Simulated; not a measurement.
# Sc2Co6B4, r2SCAN: a self-consistent calculation at fixed positions

Program: an electronic-structure code (development build), plane waves with its own PAW datasets. The cell is a slab in vacuum. It was generated, and needn't be a real material.

## Input

Lengths are in Å, energies in eV and positions fractional. Keys for the starting density, mixing and convergence are left out.

```yaml
crystal:
  lattice:
    - [5.05255, 0.0, 0.0]
    - [0.077468, -2.995352, 0.0]
    - [0.0, 0.0, 24.38861379]
  atoms:
    - { symbol: Sc, position: [0.173781, 0.001373, 0.40247303] }
    - { symbol: Sc, position: [0.680993, 0.962917, 0.5636356] }
    - { symbol: Co, position: [0.425722, 0.518089, 0.49147184] }
    - { symbol: Co, position: [0.87521, 0.487179, 0.65131806] }
    - { symbol: Co, position: [0.926929, 0.545082, 0.4885422] }
    - { symbol: Co, position: [0.365362, 0.570716, 0.65147671] }
    - { symbol: Co, position: [0.672194, 0.52056, 0.39357673] }
    - { symbol: Co, position: [0.147464, 0.507169, 0.56926301] }
    - { symbol: B, position: [0.700163, 0.03495, 0.34852329] }
    - { symbol: B, position: [0.186878, 0.016355, 0.52006936] }
    - { symbol: B, position: [0.662169, 0.922041, 0.4636171] }
    - { symbol: B, position: [0.123334, 0.008593, 0.62336407] }
kpoints:
  mp_grid: { grid: [4, 6, 1], shift: [0.5, 0.0, 0.0] }
magnetization:
  spin_polarized: false
scf:
  occupations: { method: gaussian, width: 0.0299 }
  lower_state_search: "off"
hamiltonian:
  pseudopotentials: { kind: paw }
  xc: r2scan
efield:
  axis: 3
  dipole_correction: true
basis:
  ecutwfc: 500
```

## Result

- Free energy: -35693.5264 eV per cell, -2974.4605 eV per atom (its zero depends on the PAW datasets)
- Energy extrapolated to zero smearing: -35693.5247 eV per cell
- Valence electrons: 136
- k-points at the start of the run: 12
- Spin: not polarised

Electrons near each atom are the smooth valence density's integral over a sphere (radii in Å: Sc 1.40, Co 1.39, B 1.15). The spheres may overlap, only waves up to 11 Å⁻¹ are summed, and the values aren't ionic charges.

| Atom | Electrons |
|---|---|
| Sc 1 | 9.39 |
| Sc 2 | 9.78 |
| Co 3 | 17.62 |
| Co 4 | 16.76 |
| Co 5 | 17.55 |
| Co 6 | 16.80 |
| Co 7 | 17.32 |
| Co 8 | 17.94 |
| B 9 | 2.76 |
| B 10 | 3.24 |
| B 11 | 3.26 |
| B 12 | 3.22 |

Long-wave Fourier components of the smooth valence density, as its integral over the cell times exp(-iG·r), in electrons:

| h k l | d, Å | Re | Im |
|---|---|---|---|
| 0 0 1 | 24.389 | -111 | 19.4 |
| 0 0 2 | 12.194 | 52.2 | -21.1 |
| 0 0 3 | 8.130 | 0.61 | 4.33 |
| 0 0 4 | 6.097 | -19.2 | 14.4 |
| 1 0 0 | 5.051 | 3.65 | 1.20 |
| 1 0 1 | 4.946 | 6.68 | 6.95 |
| 1 0 -1 | 4.946 | -13.6 | -6.95 |
| 0 0 5 | 4.878 | 4.48 | -16.8 |
| 1 0 2 | 4.666 | -12.2 | -13.2 |
| 1 0 -2 | 4.666 | 17.9 | 7.89 |
| 1 0 3 | 4.290 | 11.2 | 14.4 |
| 1 0 -3 | 4.290 | -14.8 | -4.80 |
| 0 0 6 | 4.065 | 19.7 | 0.26 |
| 1 0 4 | 3.890 | -6.15 | -10.1 |

This state isn't known to be the ground state.
